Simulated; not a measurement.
# O2Br6, PBE: a self-consistent calculation at fixed positions

Program: an electronic-structure code (development build), plane waves with its own PAW datasets. The cell is a known structure type with other elements put in, at an estimated volume. It was generated, and needn't be a real material.

## Input

Lengths are in Å, energies in eV and positions fractional. Keys for the starting density, mixing and convergence are left out.

```yaml
crystal:
  lattice:
    - [3.389239, 5.850771, 0.0]
    - [3.389239, -5.850771, 0.0]
    - [2.240634, 0.0, -5.882731]
  atoms:
    - { symbol: O, position: [0.1662, 0.8338, 0.0] }
    - { symbol: O, position: [0.8338, 0.1662, 0.0] }
    - { symbol: Br, position: [0.2199, 0.2199, 0.7525] }
    - { symbol: Br, position: [0.7801, 0.7801, 0.2475] }
    - { symbol: Br, position: [0.4187, 0.0635, 0.2463] }
    - { symbol: Br, position: [0.9365, 0.5813, 0.7537] }
    - { symbol: Br, position: [0.5813, 0.9365, 0.7537] }
    - { symbol: Br, position: [0.0635, 0.4187, 0.2463] }
kpoints:
  mp_grid: { grid: [3, 3, 3], shift: [0.5, 0.5, 0.0] }
magnetization:
  spin_polarized: false
scf:
  occupations: { method: fermi_dirac }
  lower_state_search: "off"
hamiltonian:
  pseudopotentials: { kind: paw }
  xc: pbe
basis:
  ecutwfc: 420
```

## Result

- Free energy: -17821.3980 eV per cell, -2227.6747 eV per atom (its zero depends on the PAW datasets)
- Energy extrapolated to zero smearing: -17821.1971 eV per cell
- Valence electrons: 54
- k-points at the start of the run: 10
- Spin: not polarised

Electrons near each atom are the smooth valence density's integral over a sphere (radii in Å: O 0.95, Br 1.40). The spheres may overlap, only waves up to 11 Å⁻¹ are summed, and the values aren't ionic charges.

| Atom | Electrons |
|---|---|
| O 1 | 5.13 |
| O 2 | 5.13 |
| Br 3 | 5.70 |
| Br 4 | 5.70 |
| Br 5 | 5.70 |
| Br 6 | 5.70 |
| Br 7 | 5.70 |
| Br 8 | 5.70 |

Long-wave Fourier components of the smooth valence density, as its integral over the cell times exp(-iG·r), in electrons:

| h k l | d, Å | Re | Im |
|---|---|---|---|
| 0 0 1 | 5.883 | 11.7 | 0.00 |
| 1 -1 0 | 5.851 | -7.86 | 0.00 |
| 1 0 0 | 5.571 | 7.92 | 0.00 |
| 0 1 0 | 5.571 | 7.92 | 0.00 |
| 0 1 1 | 4.878 | 6.27 | 0.00 |
| 1 0 1 | 4.878 | 6.27 | 0.00 |
| 1 -1 -1 | 4.148 | -4.95 | 0.00 |
| 1 -1 1 | 4.148 | -4.95 | 0.00 |
| 0 1 -1 | 3.531 | 3.88 | 0.00 |
| 1 0 -1 | 3.531 | 3.88 | 0.00 |
| 1 1 1 | 3.326 | 9.59 | 0.00 |
| 2 -1 0 | 3.321 | -8.51 | 0.00 |
| 1 -2 0 | 3.321 | -8.51 | 0.00 |
| 1 1 0 | 3.167 | -8.80 | 0.00 |

This state isn't known to be the ground state.
